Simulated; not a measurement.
# Fe4Se4, PBE +U with spin-orbit coupling: a self-consistent calculation at fixed positions

Program: an electronic-structure code (development build), plane waves with its own PAW datasets. The cell is a known structure type with other elements put in, at an estimated volume. It was generated, and needn't be a real material.

## Input

Lengths are in Å, energies in eV and positions fractional. Keys for the starting density, mixing and convergence are left out.

```yaml
crystal:
  lattice:
    - [4.245399, 0.0, 0.0]
    - [0.0, 3.702609, 0.0]
    - [0.0, 0.0, 10.458415]
  atoms:
    - { symbol: Fe, position: [0.106, 0.25, 0.879], spin: 4, spin_axis: [0.0, 0.0, 1.0] }
    - { symbol: Fe, position: [0.394, 0.25, 0.379], spin: 4, spin_axis: [0.0, 0.0, 1.0] }
    - { symbol: Fe, position: [0.606, 0.75, 0.621], spin: 4, spin_axis: [0.0, 0.0, 1.0] }
    - { symbol: Fe, position: [0.894, 0.75, 0.121], spin: 4, spin_axis: [0.0, 0.0, 1.0] }
    - { symbol: Se, position: [0.503, 0.25, 0.148] }
    - { symbol: Se, position: [0.997, 0.25, 0.648] }
    - { symbol: Se, position: [0.003, 0.75, 0.352] }
    - { symbol: Se, position: [0.497, 0.75, 0.852] }
kpoints:
  mp_grid: { grid: [4, 5, 2], shift: [0.0, 0.5, 0.5] }
magnetization:
  noncollinear: true
  spin_orbit: true
scf:
  occupations: { method: fermi_dirac }
hamiltonian:
  pseudopotentials: { kind: paw_fr }
  xc: pbe
  hubbard:
    projectors: all-electron-ortho-atomic
    sites: [{ species: Fe, l: d, u_eff: 6.33 }]
basis:
  ecutwfc: 420
```

## Result

- Free energy: -39790.3425 eV per cell, -4973.7928 eV per atom (its zero depends on the PAW datasets)
- Energy extrapolated to zero smearing: -39790.3340 eV per cell
- Valence electrons: 128
- k-points at the start of the run: 40 (the crystal's symmetry wasn't imposed)
- Spin: spinor wavefunctions
- Total spin moment of the cell: about (0.0, 0.0, 0.1) μB

Electrons near each atom are the smooth valence density's integral over a sphere (radii in Å: Fe 1.40, Se 1.40). The spheres may overlap, only waves up to 11 Å⁻¹ are summed, and the values aren't ionic charges. The spin moments are the program's own, under a smooth weight round each atom that overlaps its neighbours', so an atom can show some of a neighbour's spin and they needn't add up to the total.

| Atom | Electrons | Spin moment (x, y, z), μB |
|---|---|---|
| Fe 1 | 15.05 | 3.45, 0.04, 0.01 |
| Fe 2 | 15.05 | -3.45, -0.04, 0.01 |
| Fe 3 | 15.05 | 3.45, -0.02, 0.02 |
| Fe 4 | 15.05 | -3.45, 0.02, 0.02 |
| Se 5 | 15.16 | -0.06, 0.00, 0.00 |
| Se 6 | 15.16 | 0.06, 0.00, 0.00 |
| Se 7 | 15.16 | -0.06, 0.00, 0.00 |
| Se 8 | 15.16 | 0.06, 0.00, 0.00 |

Eigenvalues of the Hubbard occupation matrices (spin and orbital together):

- Fe 1 3d: 0.02 0.03 0.12 0.13 0.98 0.99 0.99 1.00 1.00 1.00
- Fe 2 3d: 0.02 0.03 0.12 0.13 0.98 0.99 0.99 1.00 1.00 1.00
- Fe 3 3d: 0.02 0.03 0.12 0.13 0.98 0.99 0.99 1.00 1.00 1.00
- Fe 4 3d: 0.02 0.03 0.12 0.13 0.98 0.99 0.99 1.00 1.00 1.00

Long-wave Fourier components of the smooth valence density, as the integral over the cell of the density times exp(-iG·r), in electrons:

| h k l | d, Å | Re | Im |
|---|---|---|---|
| 0 0 2 | 5.229 | -13.2 | 0.00 |
| 1 0 1 | 3.934 | -1.31 | 0.00 |
| 1 0 -1 | 3.934 | -1.31 | 0.00 |
| 1 0 2 | 3.296 | 30.3 | 0.00 |
| 1 0 -2 | 3.296 | -30.3 | 0.00 |
| 0 1 2 | 3.022 | 2.98 | 0.00 |
| 0 1 -2 | 3.022 | -2.98 | 0.00 |
| 1 1 0 | 2.790 | -26.0 | 0.00 |
| 1 -1 0 | 2.790 | 26.0 | 0.00 |
| 1 1 1 | 2.696 | 55.4 | 0.00 |
| 1 1 -1 | 2.696 | -55.4 | 0.00 |
| 1 -1 1 | 2.696 | -55.4 | 0.00 |
| 1 -1 -1 | 2.696 | 55.4 | 0.00 |
| 1 0 3 | 2.694 | 16.2 | 0.00 |

This state isn't known to be the ground state.
